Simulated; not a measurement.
# K2Zn2Ge2, r2SCAN: a self-consistent calculation at fixed positions

Program: an electronic-structure code (development build), plane waves with its own PAW datasets. The cell is a known structure type with other elements put in, at an estimated volume. It was generated, and needn't be a real material.

## Input

Lengths are in Å, energies in eV and positions fractional. Keys for the starting density, mixing and convergence are left out.

```yaml
crystal:
  lattice:
    - [4.318891, 0.0, 0.0]
    - [-2.159446, 3.740274, 0.0]
    - [0.0, 0.0, 9.988626]
  atoms:
    - { symbol: K, position: [0.0, 0.0, 0.0] }
    - { symbol: K, position: [0.0, 0.0, 0.5] }
    - { symbol: Zn, position: [0.3333, 0.6667, 0.75] }
    - { symbol: Zn, position: [0.6666, 0.3333, 0.25] }
    - { symbol: Ge, position: [0.3333, 0.6667, 0.25] }
    - { symbol: Ge, position: [0.6666, 0.3333, 0.75] }
kpoints:
  mp_grid: { grid: [5, 5, 2], shift: [0.0, 0.0, 0.5] }
magnetization:
  spin_polarized: false
scf:
  occupations: { method: fermi_dirac }
  lower_state_search: "off"
hamiltonian:
  pseudopotentials: { kind: paw }
  xc: r2scan
basis:
  ecutwfc: 500
```

## Result

- Free energy: -18342.5884 eV per cell, -3057.0981 eV per atom (its zero depends on the PAW datasets)
- Energy extrapolated to zero smearing: -18342.5227 eV per cell
- Valence electrons: 70
- k-points at the start of the run: 9
- Spin: not polarised

Electrons near each atom are the smooth valence density's integral over a sphere (radii in Å: K 1.40, Zn 1.40, Ge 1.40). The spheres may overlap, only waves up to 11 Å⁻¹ are summed, and the values aren't ionic charges.

| Atom | Electrons |
|---|---|
| K 1 | 7.87 |
| K 2 | 7.87 |
| Zn 3 | 11.30 |
| Zn 4 | 11.30 |
| Ge 5 | 12.92 |
| Ge 6 | 12.92 |

Long-wave Fourier components of the smooth valence density, as its integral over the cell times exp(-iG·r), in electrons:

| h k l | d, Å | Re | Im |
|---|---|---|---|
| 0 0 2 | 4.994 | -31.0 | 0.00 |
| 0 1 0 | 3.740 | -8.25 | 0.00 |
| 1 0 0 | 3.740 | -8.26 | -0.01 |
| 1 -1 0 | 3.740 | -8.26 | -0.01 |
| 0 1 1 | 3.503 | 2.48 | 0.00 |
| 0 1 -1 | 3.503 | -2.48 | 0.00 |
| 1 0 1 | 3.503 | -2.48 | 0.00 |
| 1 0 -1 | 3.503 | 2.48 | 0.00 |
| 1 -1 1 | 3.503 | 2.48 | 0.00 |
| 1 -1 -1 | 3.503 | -2.48 | 0.00 |
| 0 1 2 | 2.994 | 28.1 | 0.00 |
| 0 1 -2 | 2.994 | 28.1 | 0.00 |
| 1 0 2 | 2.994 | 28.1 | 0.01 |
| 1 0 -2 | 2.994 | 28.1 | 0.01 |

This state isn't known to be the ground state.
